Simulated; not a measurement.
# Se4AgAl2, PBE: a self-consistent calculation at fixed positions

Program: an electronic-structure code (development build), plane waves with its own PAW datasets. The cell is a known structure type with other elements put in, then strained and with its atoms displaced. It was generated, and needn't be a real material.

## Input

Lengths are in Å, energies in eV and positions fractional. Keys for the starting density, mixing and convergence are left out.

```yaml
crystal:
  lattice:
    - [0.019935, 5.422103, 0.113543]
    - [5.449287, 0.019935, 0.041397]
    - [2.692566, 2.6057, -5.781099]
  atoms:
    - { symbol: Se, position: [0.41116, 0.36747, 0.724714] }
    - { symbol: Se, position: [0.637099, 0.102676, 0.250103] }
    - { symbol: Se, position: [0.83609, 0.870791, 0.769943] }
    - { symbol: Se, position: [0.100083, 0.609722, 0.24022] }
    - { symbol: Ag, position: [0.014098, 0.989577, 0.999921] }
    - { symbol: Al, position: [0.769969, 0.223305, 0.506989] }
    - { symbol: Al, position: [0.479676, 0.497877, 0.986444] }
kpoints:
  mp_grid: { grid: [4, 4, 3], shift: [0.5, 0.0, 0.0] }
magnetization:
  spin_polarized: false
scf:
  occupations: { method: fermi_dirac }
  lower_state_search: "off"
hamiltonian:
  pseudopotentials: { kind: paw }
  xc: pbe
basis:
  ecutwfc: 420
```

## Result

- Free energy: -30544.3515 eV per cell, -4363.4788 eV per atom (its zero depends on the PAW datasets)
- Energy extrapolated to zero smearing: -30544.2689 eV per cell
- Valence electrons: 89
- k-points at the start of the run: 24
- Spin: not polarised

Electrons near each atom are the smooth valence density's integral over a sphere (radii in Å: Se 1.40, Ag 1.40, Al 1.40). The spheres may overlap, only waves up to 11 Å⁻¹ are summed, and the values aren't ionic charges.

| Atom | Electrons |
|---|---|
| Se 1 | 15.21 |
| Se 2 | 15.11 |
| Se 3 | 15.32 |
| Se 4 | 15.29 |
| Ag 5 | 18.45 |
| Al 6 | 2.48 |
| Al 7 | 2.21 |

Long-wave Fourier components of the smooth valence density, as its integral over the cell times exp(-iG·r), in electrons:

| h k l | d, Å | Re | Im |
|---|---|---|---|
| 0 0 1 | 5.854 | 17.2 | -0.01 |
| 1 0 0 | 4.995 | 12.3 | 6.73 |
| 0 1 0 | 4.968 | 15.4 | -0.17 |
| 0 1 1 | 4.913 | 16.9 | 5.58 |
| 1 0 1 | 4.843 | 15.5 | -7.60 |
| 1 1 1 | 3.856 | 13.9 | 2.96 |
| 1 -1 0 | 3.829 | 13.8 | -0.60 |
| 1 1 0 | 3.279 | 10.0 | 44.9 |
| 1 -1 -1 | 3.232 | 10.9 | -45.9 |
| 1 0 -1 | 3.230 | 17.2 | 5.57 |
| 0 1 -1 | 3.195 | 13.6 | 4.23 |
| 1 -1 1 | 3.178 | 15.4 | 42.7 |
| 1 1 2 | 3.164 | 20.8 | -44.3 |
| 0 1 2 | 3.151 | 8.17 | 5.33 |

This state isn't known to be the ground state.
